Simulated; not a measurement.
# Ni2S2Tl, r2SCAN +U: a self-consistent calculation at fixed positions

Program: an electronic-structure code (development build), plane waves with its own PAW datasets. The cell matches entry 1538745 of the Crystallography Open Database, at 1.017 times its volume per atom.

## Input

Lengths are in Å, energies in eV and positions fractional. Keys for the starting density, mixing and convergence are left out.

```yaml
crystal:
  lattice:
    - [-1.90641811, 1.90641811, 6.42008418]
    - [1.90641811, -1.90641811, 6.42008418]
    - [1.90641811, 1.90641811, -6.42008418]
  atoms:
    - { symbol: Ni, position: [0.75, 0.25, 0.5] }
    - { symbol: Ni, position: [0.25, 0.75, 0.5] }
    - { symbol: S, position: [0.36, 0.36, 0.0] }
    - { symbol: S, position: [0.64, 0.64, 0.0] }
    - { symbol: Tl, position: [0.0, 0.0, 0.0] }
kpoints:
  mp_grid: { grid: [5, 5, 7], shift: [0.5, 0.5, 0.0] }
magnetization:
  spin_polarized: true
scf:
  occupations: { method: fermi_dirac }
hamiltonian:
  pseudopotentials: { kind: paw }
  xc: r2scan
  hubbard:
    projectors: all-electron-ortho-atomic
    sites: [{ species: Ni, l: d, u_eff: 3.42 }]
basis:
  ecutwfc: 500
```

## Result

- Free energy: -24960.2553 eV per cell, -4992.0511 eV per atom (its zero depends on the PAW datasets)
- Energy extrapolated to zero smearing: -24960.2323 eV per cell
- Valence electrons: 61
- k-points at the start of the run: 88 (the crystal's symmetry wasn't imposed)
- Spin: collinear
- Total spin moment of the cell: about -3.0 μB

Electrons near each atom are the smooth valence density's integral over a sphere (radii in Å: Ni 1.38, S 1.32, Tl 1.40). The spheres may overlap, only waves up to 11 Å⁻¹ are summed, and the values aren't ionic charges. The spin moments are the program's own, from other spheres that don't overlap.

| Atom | Electrons | Spin moment, μB |
|---|---|---|
| Ni 1 | 17.51 | -1.38 |
| Ni 2 | 17.61 | -1.13 |
| S 3 | 5.44 | -0.15 |
| S 4 | 5.44 | -0.15 |
| Tl 5 | 11.21 | -0.02 |

Long-wave Fourier components of the smooth valence density, as its integral over the cell times exp(-iG·r), in electrons:

| h k l | d, Å | Re | Im |
|---|---|---|---|
| 1 1 -1 | 6.420 | -24.3 | 0.00 |
| 0 1 0 | 3.655 | 3.81 | 0.08 |
| 0 1 -1 | 3.655 | 3.81 | -0.08 |
| 1 0 0 | 3.655 | 3.80 | -0.06 |
| 1 0 -1 | 3.655 | 3.83 | 0.08 |
| 2 2 -2 | 3.210 | 29.9 | -0.01 |
| 1 2 -2 | 2.847 | 10.8 | 0.08 |
| 1 2 -1 | 2.847 | 10.7 | -0.06 |
| 2 1 -2 | 2.847 | 10.7 | -0.08 |
| 2 1 -1 | 2.847 | 10.7 | 0.04 |
| 0 0 1 | 2.696 | -15.3 | -0.02 |
| 1 -1 0 | 2.696 | -15.2 | -0.04 |
| 0 2 -1 | 2.486 | 29.4 | -0.03 |
| 1 1 0 | 2.486 | 29.4 | 0.01 |

This state isn't known to be the ground state.
